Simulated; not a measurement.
# Se6Cl2Ag2Cd4, r2SCAN: a self-consistent calculation at fixed positions

Program: an electronic-structure code (development build), plane waves with its own PAW datasets. The cell is a known structure type with other elements put in, at an estimated volume. It was generated, and needn't be a real material.

## Input

Lengths are in Å, energies in eV and positions fractional. Keys for the starting density, mixing and convergence are left out.

```yaml
crystal:
  lattice:
    - [7.749113, 0.0, 0.0]
    - [0.0, 3.990981, 0.0]
    - [-2.649041, 0.0, 10.491984]
  atoms:
    - { symbol: Se, position: [0.04734, 0.25, 0.1522] }
    - { symbol: Se, position: [0.95266, 0.75, 0.8478] }
    - { symbol: Se, position: [0.20156, 0.25, 0.66381] }
    - { symbol: Se, position: [0.79844, 0.75, 0.33619] }
    - { symbol: Cl, position: [0.5955, 0.25, 0.8998] }
    - { symbol: Cl, position: [0.4045, 0.75, 0.1002] }
    - { symbol: Ag, position: [0.04709, 0.25, 0.41366] }
    - { symbol: Ag, position: [0.95291, 0.75, 0.58634] }
    - { symbol: Se, position: [0.69322, 0.25, 0.587] }
    - { symbol: Se, position: [0.30678, 0.75, 0.413] }
    - { symbol: Cd, position: [0.53023, 0.25, 0.3434] }
    - { symbol: Cd, position: [0.46977, 0.75, 0.6566] }
    - { symbol: Cd, position: [0.18924, 0.25, 0.93262] }
    - { symbol: Cd, position: [0.81076, 0.75, 0.06738] }
kpoints:
  mp_grid: { grid: [3, 5, 2], shift: [0.0, 0.0, 0.5] }
magnetization:
  spin_polarized: false
scf:
  occupations: { method: cold, width: 0.0277 }
  lower_state_search: "off"
hamiltonian:
  pseudopotentials: { kind: paw }
  xc: r2scan
basis:
  ecutwfc: 500
```

## Result

- Free energy: -83320.8485 eV per cell, -5951.4892 eV per atom (its zero depends on the PAW datasets)
- Energy extrapolated to zero smearing: -83320.8477 eV per cell
- Valence electrons: 228
- k-points at the start of the run: 9
- Spin: not polarised

Electrons near each atom are the smooth valence density's integral over a sphere (radii in Å: Se 1.40, Cl 1.28, Ag 1.40, Cd 1.40). The spheres may overlap, only waves up to 11 Å⁻¹ are summed, and the values aren't ionic charges.

| Atom | Electrons |
|---|---|
| Se 1 | 14.91 |
| Se 2 | 14.91 |
| Se 3 | 14.98 |
| Se 4 | 14.98 |
| Cl 5 | 6.17 |
| Cl 6 | 6.17 |
| Ag 7 | 18.00 |
| Ag 8 | 18.00 |
| Se 9 | 14.95 |
| Se 10 | 14.95 |
| Cd 11 | 18.56 |
| Cd 12 | 18.56 |
| Cd 13 | 18.53 |
| Cd 14 | 18.53 |

Long-wave Fourier components of the smooth valence density, as its integral over the cell times exp(-iG·r), in electrons:

| h k l | d, Å | Re | Im |
|---|---|---|---|
| 0 0 1 | 10.492 | -31.2 | 0.00 |
| 1 0 0 | 7.513 | 27.8 | 0.00 |
| 1 0 -1 | 6.969 | 3.05 | 0.00 |
| 1 0 1 | 5.504 | 27.9 | 0.00 |
| 0 0 2 | 5.246 | 18.7 | 0.00 |
| 1 0 -2 | 4.901 | 3.58 | 0.00 |
| 1 0 2 | 3.879 | 25.7 | 0.00 |
| 2 0 -1 | 3.848 | -20.8 | 0.00 |
| 2 0 0 | 3.757 | 15.1 | 0.00 |
| 0 1 1 | 3.730 | -8.38 | 0.00 |
| 0 1 -1 | 3.730 | 8.38 | 0.00 |
| 1 1 0 | 3.525 | -32.3 | 0.00 |
| 1 -1 0 | 3.525 | 32.3 | 0.00 |
| 1 0 -3 | 3.517 | -28.5 | 0.00 |

This state isn't known to be the ground state.
